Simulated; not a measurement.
# Eu2Se2O2, ωPBEh: a self-consistent calculation at fixed positions

Program: an electronic-structure code (development build), plane waves with its own PAW datasets. The cell is a known structure type with other elements put in, at an estimated volume. It was generated, and needn't be a real material.

## Input

Lengths are in Å, energies in eV and positions fractional. Keys for the starting density, mixing and convergence are left out.

```yaml
crystal:
  lattice:
    - [4.261117, 0.0, 0.0]
    - [-2.130559, 3.690237, 0.0]
    - [-2.130559, 1.230079, 7.066328]
  atoms:
    - { symbol: Eu, position: [0.2412, 0.7588, 0.7236], spin: 7.0 }
    - { symbol: Eu, position: [0.7588, 0.2412, 0.2764], spin: 7.0 }
    - { symbol: Se, position: [0.372, 0.628, 0.116] }
    - { symbol: Se, position: [0.628, 0.372, 0.884] }
    - { symbol: O, position: [0.117, 0.883, 0.351] }
    - { symbol: O, position: [0.883, 0.117, 0.649] }
kpoints:
  mp_grid: { grid: [3, 3, 2], shift: [0, 0, 0] }
magnetization:
  spin_polarized: true
scf:
  occupations: { method: fermi_dirac }
hamiltonian:
  pseudopotentials: { kind: paw }
  xc: wpbeh
total_charge: 1
basis:
  ecutwfc: 420
```

## Result

The hybrid ran on the mesh above. Its free energy and density were then corrected to a 5×5×3 mesh, by adding the change that a PBE run showed between the two meshes.

- Free energy: -29613.2218 eV per cell, -4935.5370 eV per atom (its zero depends on the PAW datasets)
- Valence electrons: 77
- k-points at the start of the run: 8
- Spin: collinear
- Total spin moment of the cell: about 14.9 μB

Electrons near each atom are the smooth valence density's integral over a sphere (radii in Å: Eu 1.40, Se 1.40, O 0.95). The spheres may overlap, only waves up to 11 Å⁻¹ are summed, and the values aren't ionic charges. The spin moments are the program's own, from other spheres that don't overlap.

| Atom | Electrons | Spin moment, μB |
|---|---|---|
| Eu 1 | 14.62 | 6.08 |
| Eu 2 | 14.62 | 6.08 |
| Se 3 | 15.01 | 0.71 |
| Se 4 | 15.01 | 0.71 |
| O 5 | 5.51 | 0.31 |
| O 6 | 5.51 | 0.31 |

Long-wave Fourier components of the smooth valence density, as its integral over the cell times exp(-iG·r), in electrons:

| h k l | d, Å | Re | Im |
|---|---|---|---|
| 0 0 1 | 7.066 | 10.2 | 0.00 |
| 1 0 0 | 3.636 | -8.06 | 0.00 |
| 0 1 0 | 3.636 | -8.06 | 0.00 |
| 1 -1 -1 | 3.636 | -8.06 | 0.00 |
| 0 0 2 | 3.533 | -20.8 | 0.00 |
| 1 0 -1 | 3.485 | -21.3 | 0.00 |
| 1 -1 0 | 3.485 | -21.3 | 0.00 |
| 0 1 1 | 3.485 | -21.3 | 0.00 |
| 0 1 -1 | 3.028 | -12.0 | 0.00 |
| 1 0 1 | 3.028 | -12.0 | 0.00 |
| 1 -1 -2 | 3.028 | -12.0 | 0.00 |
| 1 0 -2 | 2.784 | 10.6 | 0.00 |
| 0 1 2 | 2.784 | 10.6 | 0.00 |
| 1 -1 1 | 2.784 | 10.5 | 0.00 |

This state isn't known to be the ground state.
